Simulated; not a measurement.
# CdNi3N, HSE06: a self-consistent calculation at fixed positions

Program: an electronic-structure code (development build), plane waves with its own PAW datasets. The cell is strained, with displaced atoms. It was generated, and needn't be a real material.

## Input

Lengths are in Å, energies in eV and positions fractional. Keys for the starting density, mixing and convergence are left out.

```yaml
crystal:
  lattice:
    - [3.855515, 0.006011, 0.015961]
    - [0.006011, 3.884763, 0.00526]
    - [0.015961, 0.00526, 3.71653]
  atoms:
    - { symbol: Cd, position: [0.98545, 0.030654, 0.004605] }
    - { symbol: Ni, position: [0.982816, 0.503506, 0.571726], spin: 2.0 }
    - { symbol: Ni, position: [0.536189, 0.942407, 0.510952], spin: 2.0 }
    - { symbol: Ni, position: [0.545059, 0.503162, 0.964366], spin: 2.0 }
    - { symbol: "N", position: [0.52653, 0.522153, 0.505507] }
kpoints:
  mp_grid: { grid: [5, 5, 5], shift: [0, 0, 0] }
magnetization:
  spin_polarized: true
scf:
  occupations: { method: cold, width: 0.1012 }
hamiltonian:
  pseudopotentials: { kind: paw }
  xc: hse06
basis:
  ecutwfc: 420
```

## Result

- Free energy: -26153.7839 eV per cell, -5230.7568 eV per atom (its zero depends on the PAW datasets)
- Energy extrapolated to zero smearing: -26153.7843 eV per cell
- Valence electrons: 79
- k-points at the start of the run: 63
- Spin: collinear
- Total spin moment of the cell: about 1.0 μB

Electrons near each atom are the smooth valence density's integral over a sphere (radii in Å: Cd 1.40, Ni 1.38, N 1.02). The spheres may overlap, only waves up to 11 Å⁻¹ are summed, and the values aren't ionic charges. The spin moments are the program's own, from other spheres that don't overlap.

| Atom | Electrons | Spin moment, μB |
|---|---|---|
| Cd 1 | 19.03 | 0.00 |
| Ni 2 | 18.42 | 0.49 |
| Ni 3 | 18.66 | 0.03 |
| Ni 4 | 18.67 | 0.39 |
| N 5 | 5.42 | 0.08 |

Long-wave Fourier components of the smooth valence density, as its integral over the cell times exp(-iG·r), in electrons:

| h k l | d, Å | Re | Im |
|---|---|---|---|
| 0 1 0 | 3.885 | -4.64 | 3.58 |
| 1 0 0 | 3.855 | -2.58 | 11.4 |
| 0 0 1 | 3.716 | -2.31 | 10.6 |
| 1 1 0 | 2.741 | 1.95 | -9.01 |
| 1 -1 0 | 2.732 | 3.96 | 5.64 |
| 0 1 1 | 2.689 | 1.53 | -15.5 |
| 1 0 1 | 2.687 | 2.61 | 1.52 |
| 0 1 -1 | 2.682 | 2.68 | 0.72 |
| 1 0 -1 | 2.664 | 5.79 | -1.53 |
| 1 1 1 | 2.214 | 41.4 | -4.70 |
| 1 -1 1 | 2.206 | 38.7 | -8.23 |
| 1 1 -1 | 2.197 | 38.5 | 2.32 |
| 1 -1 -1 | 2.197 | 36.6 | -1.61 |
| 0 2 0 | 1.942 | 38.2 | 2.18 |

This state isn't known to be the ground state.
